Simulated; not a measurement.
# Co2O4H, a composed functional: a self-consistent calculation at fixed positions

Program: an electronic-structure code (development build), plane waves with its own PAW datasets. The cell is a crystal's, with a point defect. It was generated, and needn't be a real material. It carries a charge of -1 e.

## Input

Lengths are in Å, energies in eV and positions fractional. Keys for the starting density, mixing and convergence are left out.

```yaml
crystal:
  lattice:
    - [1.477825, 2.429186, 0.034468]
    - [-1.444367, 2.409869, 0.06562]
    - [-0.096074, 0.178215, 8.866925]
  atoms:
    - { symbol: Co, position: [0.003184, 0.002853, 0.996668] }
    - { symbol: Co, position: [0.013149, 0.000691, 0.505768] }
    - { symbol: O, position: [0.327079, 0.335489, 0.104429] }
    - { symbol: O, position: [0.655576, 0.673456, 0.609408] }
    - { symbol: O, position: [0.329788, 0.33126, 0.394708] }
    - { symbol: O, position: [0.682277, 0.658603, 0.886426] }
    - { symbol: H, position: [0.660668, 0.669113, 0.752373] }
kpoints:
  mp_grid: { grid: [7, 7, 2], shift: [0.5, 0.0, 0.5] }
magnetization:
  spin_polarized: false
scf:
  occupations: { method: fermi_dirac }
  lower_state_search: "off"
hamiltonian:
  pseudopotentials: { kind: paw }
  xc: { exchange: rpw86, correlation: pbe }
total_charge: -1
basis:
  ecutwfc: 420
```

## Result

- Free energy: -12601.2768 eV per cell, -1800.1824 eV per atom (its zero depends on the PAW datasets)
- Energy extrapolated to zero smearing: -12601.2728 eV per cell
- Valence electrons: 60
- k-points at the start of the run: 49
- Spin: not polarised

Electrons near each atom are the smooth valence density's integral over a sphere (radii in Å: Co 1.39, O 0.95, H 0.66). The spheres may overlap, only waves up to 11 Å⁻¹ are summed, and the values aren't ionic charges.

| Atom | Electrons |
|---|---|
| Co 1 | 18.06 |
| Co 2 | 18.19 |
| O 3 | 5.69 |
| O 4 | 5.87 |
| O 5 | 5.69 |
| O 6 | 5.88 |
| H 7 | 0.81 |

Long-wave Fourier components of the smooth valence density, as the integral over the cell of the density times exp(-iG·r), in electrons:

| h k l | d, Å | Re | Im |
|---|---|---|---|
| 0 0 1 | 8.860 | -0.07 | 2.14 |
| 0 0 2 | 4.430 | 32.6 | -0.35 |
| 0 0 3 | 2.953 | -0.20 | 1.26 |
| 1 0 0 | 2.516 | 15.0 | -0.85 |
| 0 1 0 | 2.485 | 14.6 | 0.14 |
| 1 0 1 | 2.422 | -8.16 | 1.07 |
| 1 0 -1 | 2.419 | 9.21 | 0.62 |
| 1 1 0 | 2.418 | 14.1 | -1.85 |
| 0 1 1 | 2.418 | -8.87 | -0.03 |
| 0 1 -1 | 2.368 | 8.17 | -0.58 |
| 1 1 1 | 2.357 | 8.25 | 1.09 |
| 1 1 -1 | 2.309 | -8.28 | 0.32 |
| 0 0 4 | 2.215 | 8.50 | -1.06 |
| 0 1 2 | 2.205 | 19.7 | -1.61 |

This state isn't known to be the ground state. Spin polarisation was switched off, and a magnetic state may lie much lower.
